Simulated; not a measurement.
# Te4Au2I2, a composed functional: a self-consistent calculation at fixed positions

Program: an electronic-structure code (development build), plane waves with its own PAW datasets. The cell is strained, with displaced atoms. It was generated, and needn't be a real material.

## Input

Lengths are in Å, energies in eV and positions fractional. Keys for the starting density, mixing and convergence are left out.

```yaml
crystal:
  lattice:
    - [4.056738, -0.028633, 0.033032]
    - [-0.088801, 12.64166, 0.154302]
    - [0.038611, 0.058156, 4.768627]
  atoms:
    - { symbol: Te, position: [0.520241, 0.075629, 0.184793] }
    - { symbol: Te, position: [0.489513, 0.428816, 0.204693] }
    - { symbol: Te, position: [0.49892, 0.912822, 0.767299] }
    - { symbol: Te, position: [0.473883, 0.58164, 0.823721] }
    - { symbol: Au, position: [0.005148, 0.007611, 0.49789] }
    - { symbol: Au, position: [0.971932, 0.498957, 0.50554] }
    - { symbol: I, position: [0.000553, 0.244289, 0.724427] }
    - { symbol: I, position: [0.992096, 0.745442, 0.280954] }
kpoints:
  mp_grid: { grid: [3, 1, 3], shift: [0, 0, 0] }
magnetization:
  spin_polarized: false
scf:
  occupations: { method: cold, width: 0.098 }
hamiltonian:
  pseudopotentials: { kind: paw }
  xc:
    exchange: pbe
    correlation: pbe
    exx: [{ coeff: 0.151, omega: 1.081 }, { coeff: 0.132 }]
basis:
  ecutwfc: 420
```

## Result

The hybrid ran on the mesh above. Its free energy and density were then corrected to a 5×2×4 mesh, by adding the change that a PBE run showed between the two meshes.

- Free energy: -69258.2007 eV per cell, -8657.2751 eV per atom (its zero depends on the PAW datasets)
- Valence electrons: 136
- k-points at the start of the run: 5
- Spin: not polarised

Electrons near each atom are the smooth valence density's integral over a sphere (radii in Å: Te 1.40, Au 1.40, I 1.40). The spheres may overlap, only waves up to 11 Å⁻¹ are summed, and the values aren't ionic charges.

| Atom | Electrons |
|---|---|
| Te 1 | 14.03 |
| Te 2 | 14.12 |
| Te 3 | 14.02 |
| Te 4 | 14.05 |
| Au 5 | 17.98 |
| Au 6 | 17.92 |
| I 7 | 15.06 |
| I 8 | 15.06 |

Long-wave Fourier components of the smooth valence density, as its integral over the cell times exp(-iG·r), in electrons:

| h k l | d, Å | Re | Im |
|---|---|---|---|
| 0 1 0 | 12.638 | -0.34 | 0.86 |
| 0 2 0 | 6.319 | 33.8 | -3.30 |
| 0 0 1 | 4.767 | -20.2 | 0.56 |
| 0 1 1 | 4.497 | 1.94 | 1.59 |
| 0 1 -1 | 4.425 | -6.60 | -1.51 |
| 0 3 0 | 4.213 | -2.60 | -1.97 |
| 1 0 0 | 4.056 | 7.81 | 1.38 |
| 1 -1 0 | 3.878 | -0.05 | 2.62 |
| 0 2 1 | 3.851 | -17.1 | -5.12 |
| 1 1 0 | 3.846 | 1.15 | -1.57 |
| 0 2 -1 | 3.761 | -14.6 | -0.75 |
| 1 -2 0 | 3.436 | -19.4 | 3.46 |
| 1 2 0 | 3.391 | -18.9 | -1.90 |
| 0 3 1 | 3.196 | -57.7 | -1.55 |

This state isn't known to be the ground state.
